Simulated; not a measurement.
# Ag2Br2N2H6Ce3Tl, r2SCAN: a self-consistent calculation at fixed positions

Program: an electronic-structure code (development build), plane waves with its own PAW datasets. The cell is a stack of two films. It was generated, and needn't be a real material.

## Input

Lengths are in Å, energies in eV and positions fractional. Keys for the starting density, mixing and convergence are left out.

```yaml
crystal:
  lattice:
    - [5.611613, -0.002484, -0.000602]
    - [0.0021, -4.740372, -0.007215]
    - [-0.001317, 0.018661, 12.241983]
  atoms:
    - { symbol: Ag, position: [0.476485, 0.950566, 0.505578] }
    - { symbol: Ag, position: [0.944705, 0.589285, 0.457159] }
    - { symbol: Br, position: [0.46214, 0.341951, 0.349185] }
    - { symbol: Br, position: [0.972467, 0.370991, 0.052439] }
    - { symbol: "N", position: [0.460667, 0.876803, 0.106156] }
    - { symbol: "N", position: [0.97346, 0.857851, 0.307867] }
    - { symbol: H, position: [0.467848, 0.015573, 0.172309] }
    - { symbol: H, position: [0.954171, 0.709712, 0.243586] }
    - { symbol: H, position: [0.602365, 0.739885, 0.097984] }
    - { symbol: H, position: [0.12556, 0.001318, 0.30627] }
    - { symbol: H, position: [0.815172, 0.971464, 0.306365] }
    - { symbol: H, position: [0.322013, 0.731034, 0.089022] }
    - { symbol: Ce, position: [0.639603, 0.073145, 0.888388] }
    - { symbol: Ce, position: [0.124181, 0.5366, 0.877298] }
    - { symbol: Ce, position: [0.634527, 0.559105, 0.668447] }
    - { symbol: Tl, position: [0.140003, 0.055095, 0.678804] }
kpoints:
  mp_grid: { grid: [3, 4, 2], shift: [0.0, 0.0, 0.5] }
magnetization:
  spin_polarized: false
scf:
  occupations: { method: cold, width: 0.133 }
  lower_state_search: standard
hamiltonian:
  pseudopotentials: { kind: paw }
  xc: r2scan
basis:
  ecutwfc: 500
```

## Result

- Free energy: -52888.7852 eV per cell, -3305.5491 eV per atom (its zero depends on the PAW datasets)
- Energy extrapolated to zero smearing: -52888.7619 eV per cell
- Valence electrons: 117
- k-points at the start of the run: 12
- Spin: not polarised

Electrons near each atom are the smooth valence density's integral over a sphere (radii in Å: Ag 1.40, Br 1.40, N 1.02, H 0.66, Ce 1.40, Tl 1.40). The spheres may overlap, only waves up to 11 Å⁻¹ are summed, and the values aren't ionic charges.

| Atom | Electrons |
|---|---|
| Ag 1 | 18.02 |
| Ag 2 | 17.93 |
| Br 3 | 6.08 |
| Br 4 | 6.30 |
| N 5 | 5.38 |
| N 6 | 5.36 |
| H 7 | 0.89 |
| H 8 | 0.88 |
| H 9 | 0.94 |
| H 10 | 0.82 |
| H 11 | 0.92 |
| H 12 | 0.88 |
| Ce 13 | 9.29 |
| Ce 14 | 9.46 |
| Ce 15 | 9.27 |
| Tl 16 | 11.30 |

Long-wave Fourier components of the smooth valence density, as its integral over the cell times exp(-iG·r), in electrons:

| h k l | d, Å | Re | Im |
|---|---|---|---|
| 0 0 1 | 12.242 | -24.7 | 12.0 |
| 0 0 2 | 6.121 | 20.0 | 8.83 |
| 1 0 0 | 5.612 | 0.79 | 1.39 |
| 1 0 -1 | 5.102 | 0.06 | 0.29 |
| 1 0 1 | 5.101 | 5.41 | -3.83 |
| 0 1 0 | 4.740 | 4.71 | 12.1 |
| 0 1 -1 | 4.425 | -8.91 | -15.0 |
| 0 1 1 | 4.416 | 2.59 | -10.2 |
| 1 0 -2 | 4.137 | -0.12 | -5.49 |
| 1 0 2 | 4.136 | -9.57 | 14.5 |
| 0 0 3 | 4.081 | -9.50 | -7.21 |
| 0 1 -2 | 3.753 | -2.46 | 18.7 |
| 0 1 2 | 3.742 | -1.30 | -2.21 |
| 1 1 0 | 3.623 | -27.5 | -5.56 |

This state isn't known to be the ground state.
